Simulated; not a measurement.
# Cs2Ni2Cl6, PBE +U: a self-consistent calculation at fixed positions

Program: an electronic-structure code (development build), plane waves with its own PAW datasets. The cell is a known structure type with other elements put in, then strained and with its atoms displaced. It was generated, and needn't be a real material.

## Input

Lengths are in Å, energies in eV and positions fractional. Keys for the starting density, mixing and convergence are left out.

```yaml
crystal:
  lattice:
    - [7.245858, -0.002437, 0.012327]
    - [-3.625039, 6.339522, 0.010356]
    - [0.010324, 0.015975, 6.07365]
  atoms:
    - { symbol: Cs, position: [0.387035, 0.728177, 0.747698] }
    - { symbol: Cs, position: [0.592359, 0.269069, 0.306816] }
    - { symbol: Ni, position: [0.980766, 0.010503, 0.985292], spin: 2.0 }
    - { symbol: Ni, position: [0.968442, 0.960548, 0.501186], spin: -2.0 }
    - { symbol: Cl, position: [0.193322, 0.875503, 0.233834] }
    - { symbol: Cl, position: [0.295888, 0.168476, 0.727846] }
    - { symbol: Cl, position: [0.163161, 0.291142, 0.240607] }
    - { symbol: Cl, position: [0.846577, 0.167609, 0.722359] }
    - { symbol: Cl, position: [0.652723, 0.879749, 0.289061] }
    - { symbol: Cl, position: [0.808804, 0.672541, 0.762022] }
kpoints:
  mp_grid: { grid: [3, 3, 3], shift: [0.5, 0.0, 0.0] }
magnetization:
  spin_polarized: true
scf:
  occupations: { method: fermi_dirac }
hamiltonian:
  pseudopotentials: { kind: paw }
  xc: pbe
  hubbard:
    sites: [{ species: Ni, l: d, u_eff: 4.65 }]
    projectors: all-electron-ortho-atomic
basis:
  ecutwfc: 420
```

## Result

- Free energy: -29506.7684 eV per cell, -2950.6768 eV per atom (its zero depends on the PAW datasets)
- Energy extrapolated to zero smearing: -29506.7684 eV per cell
- Valence electrons: 96
- k-points at the start of the run: 14
- Spin: collinear
- Total spin moment of the cell: about 0.0 μB

Electrons near each atom are the smooth valence density's integral over a sphere (radii in Å: Cs 1.40, Ni 1.38, Cl 1.28). The spheres may overlap, only waves up to 11 Å⁻¹ are summed, and the values aren't ionic charges. The spin moments are the program's own, from other spheres that don't overlap.

| Atom | Electrons | Spin moment, μB |
|---|---|---|
| Cs 1 | 6.69 | 0.00 |
| Cs 2 | 6.73 | 0.00 |
| Ni 3 | 16.98 | 1.66 |
| Ni 4 | 17.04 | -1.66 |
| Cl 5 | 6.22 | 0.00 |
| Cl 6 | 6.23 | 0.01 |
| Cl 7 | 6.22 | 0.01 |
| Cl 8 | 6.24 | -0.01 |
| Cl 9 | 6.23 | -0.01 |
| Cl 10 | 6.21 | -0.01 |

Long-wave Fourier components of the smooth valence density, as its integral over the cell times exp(-iG·r), in electrons:

| h k l | d, Å | Re | Im |
|---|---|---|---|
| 0 1 0 | 6.338 | 41.1 | 0.28 |
| 1 -1 0 | 6.293 | 34.2 | 3.26 |
| 1 0 0 | 6.289 | 27.6 | 3.42 |
| 0 0 1 | 6.074 | -4.39 | 2.04 |
| 0 1 1 | 4.397 | -4.57 | -3.99 |
| 1 0 1 | 4.381 | -0.72 | -0.27 |
| 0 1 -1 | 4.374 | 2.50 | -0.22 |
| 1 -1 1 | 4.371 | -1.56 | 6.51 |
| 1 -1 -1 | 4.369 | 2.50 | -0.35 |
| 1 0 -1 | 4.357 | 5.89 | -6.94 |
| 1 -2 0 | 3.651 | 26.6 | 3.52 |
| 1 1 0 | 3.649 | 24.4 | 3.36 |
| 2 -1 0 | 3.623 | 27.3 | 4.94 |
| 0 2 0 | 3.169 | 10.1 | 4.36 |

This state isn't known to be the ground state.
